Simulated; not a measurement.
# V2W2O8, PBE +U: a self-consistent calculation at fixed positions

Program: an electronic-structure code (development build), plane waves with its own PAW datasets. The cell is a known structure type with other elements put in, at an estimated volume. It was generated, and needn't be a real material.

## Input

Lengths are in Å, energies in eV and positions fractional. Keys for the starting density, mixing and convergence are left out.

```yaml
crystal:
  lattice:
    - [4.78904452, 0.0, 0.0]
    - [0.0, 5.77419003, 0.0]
    - [0.0, 0.0, 5.01381529]
  atoms:
    - { symbol: V, position: [0.5, 0.6744, 0.25], spin: 2.0 }
    - { symbol: V, position: [0.5, 0.3256, 0.75], spin: -2.0 }
    - { symbol: W, position: [0.0, 0.1799, 0.25], spin: 1.0 }
    - { symbol: W, position: [0.0, 0.8201, 0.75], spin: -1.0 }
    - { symbol: O, position: [0.2159, 0.105, 0.566], spin: 0.0 }
    - { symbol: O, position: [0.7841, 0.105, 0.934], spin: 0.0 }
    - { symbol: O, position: [0.7841, 0.895, 0.434], spin: 0.0 }
    - { symbol: O, position: [0.2159, 0.895, 0.066], spin: 0.0 }
    - { symbol: O, position: [0.2538, 0.3744, 0.1096], spin: 0.0 }
    - { symbol: O, position: [0.7462, 0.3744, 0.3904], spin: 0.0 }
    - { symbol: O, position: [0.7462, 0.6256, 0.8904], spin: 0.0 }
    - { symbol: O, position: [0.2538, 0.6256, 0.6096], spin: 0.0 }
kpoints:
  mp_grid: { grid: [4, 3, 4], shift: [0.0, 0.0, 0.0] }
magnetization:
  spin_polarized: true
scf:
  occupations: { method: fermi_dirac, width: 0.0693 }
hamiltonian:
  pseudopotentials: { kind: paw }
  xc: pbe
  hubbard:
    projectors: all-electron-ortho-atomic
    sites: [{ species: V, l: d, u: 7.45, j: 0.73 }]
basis:
  ecutwfc: 420
```

## Result

- Free energy: -31135.0378 eV per cell, -2594.5865 eV per atom (its zero depends on the PAW datasets)
- Energy extrapolated to zero smearing: -31135.0378 eV per cell
- Valence electrons: 102
- k-points at the start of the run: 20
- Spin: collinear
- Total spin moment of the cell: about 0.0 μB

Electrons near each atom are the smooth valence density's integral over a sphere (radii in Å: V 1.40, W 1.40, O 0.95). The spheres may overlap, only waves up to 11 Å⁻¹ are summed, and the values aren't ionic charges. The spin moments are the program's own, from other spheres that don't overlap.

| Atom | Electrons | Spin moment, μB |
|---|---|---|
| V 1 | 12.11 | 2.23 |
| V 2 | 12.11 | -2.23 |
| W 3 | 13.47 | -0.01 |
| W 4 | 13.47 | 0.01 |
| O 5 | 5.78 | 0.01 |
| O 6 | 5.78 | 0.01 |
| O 7 | 5.78 | -0.01 |
| O 8 | 5.78 | -0.01 |
| O 9 | 5.80 | 0.00 |
| O 10 | 5.80 | 0.00 |
| O 11 | 5.80 | 0.00 |
| O 12 | 5.80 | 0.00 |

Long-wave Fourier components of the smooth valence density, as its integral over the cell times exp(-iG·r), in electrons:

| h k l | d, Å | Re | Im |
|---|---|---|---|
| 0 1 0 | 5.774 | 1.32 | 0.00 |
| 1 0 0 | 4.789 | 3.54 | 0.00 |
| 0 1 1 | 3.786 | -3.06 | 0.00 |
| 0 1 -1 | 3.786 | 3.06 | 0.00 |
| 1 1 0 | 3.686 | 19.5 | 0.00 |
| 1 -1 0 | 3.686 | 19.5 | 0.00 |
| 1 1 1 | 2.970 | -26.2 | 0.00 |
| 1 1 -1 | 2.970 | 26.3 | 0.00 |
| 1 -1 1 | 2.970 | 26.2 | 0.00 |
| 1 -1 -1 | 2.970 | -26.3 | 0.00 |
| 0 2 0 | 2.887 | -14.0 | 0.00 |
| 0 0 2 | 2.507 | -12.4 | 0.00 |
| 0 2 1 | 2.502 | -4.59 | 0.00 |
| 0 2 -1 | 2.502 | 4.59 | 0.00 |

This state isn't known to be the ground state.
